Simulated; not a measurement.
# Mn2Al2, PBE: a self-consistent calculation at fixed positions

Program: an electronic-structure code (development build), plane waves with its own PAW datasets. The cell is a known structure type with other elements put in, at an estimated volume. It was generated, and needn't be a real material.

## Input

Lengths are in Å, energies in eV and positions fractional. Keys for the starting density, mixing and convergence are left out.

```yaml
crystal:
  lattice:
    - [2.969187, 0.0, 0.0]
    - [0.0, 5.938374, 0.0]
    - [0.0, 0.0, 2.969187]
  atoms:
    - { symbol: Mn, position: [0.5, 0.25, 0.5], spin: 3.91, spin_axis: [0.0, 0.0, 1.0] }
    - { symbol: Al, position: [0.0, 0.0, 0.0] }
    - { symbol: Mn, position: [0.5, 0.75, 0.5], spin: 3.91, spin_axis: [0.80758, 0.0, 0.58976] }
    - { symbol: Al, position: [0.0, 0.5, 0.0] }
kpoints:
  mp_grid: { grid: [6, 3, 6], shift: [0.5, 0.5, 0.5] }
magnetization:
  noncollinear: true
  spin_orbit: false
scf:
  occupations: { method: fermi_dirac }
hamiltonian:
  pseudopotentials: { kind: paw }
  xc: pbe
basis:
  ecutwfc: 420
```

## Result

The moments were held by a constraint that the input above leaves out: spin_locking {"lock_directions": true}.

- Free energy: -8873.5758 eV per cell, -2218.3940 eV per atom (its zero depends on the PAW datasets)
- Energy extrapolated to zero smearing: -8873.5214 eV per cell
- Valence electrons: 36
- k-points at the start of the run: 12
- Spin: spinor wavefunctions
- Total spin moment of the cell: about (1.6, 0.0, 3.1) μB

Electrons near each atom are the smooth valence density's integral over a sphere (radii in Å: Mn 1.40, Al 1.40). The spheres may overlap, only waves up to 11 Å⁻¹ are summed, and the values aren't ionic charges. The spin moments are the program's own, under a smooth weight round each atom that overlaps its neighbours', so an atom can show some of a neighbour's spin and they needn't add up to the total.

| Atom | Electrons | Spin moment (x, y, z), μB |
|---|---|---|
| Mn 1 | 14.72 | 0.00, 0.00, 1.84 |
| Al 2 | 2.51 | 0.01, 0.00, 0.01 |
| Mn 3 | 14.72 | 1.49, 0.00, 1.09 |
| Al 4 | 2.51 | 0.01, 0.00, 0.01 |

Long-wave Fourier components of the smooth valence density, as the integral over the cell of the density times exp(-iG·r), in electrons:

| h k l | d, Å | Re | Im |
|---|---|---|---|
| 0 0 1 | 2.969 | -19.7 | 0.00 |
| 0 2 0 | 2.969 | -19.7 | 0.00 |
| 1 0 0 | 2.969 | -19.7 | 0.00 |
| 0 2 1 | 2.099 | 15.4 | 0.00 |
| 0 2 -1 | 2.099 | 15.4 | 0.00 |
| 1 0 1 | 2.099 | 15.4 | 0.00 |
| 1 0 -1 | 2.099 | 15.4 | 0.00 |
| 1 2 0 | 2.099 | 15.4 | 0.00 |
| 1 -2 0 | 2.099 | 15.4 | 0.00 |
| 1 2 1 | 1.714 | -12.9 | 0.00 |
| 1 2 -1 | 1.714 | -12.9 | 0.00 |
| 1 -2 1 | 1.714 | -12.9 | 0.00 |
| 1 -2 -1 | 1.714 | -12.9 | 0.00 |
| 0 0 2 | 1.485 | 10.1 | 0.00 |
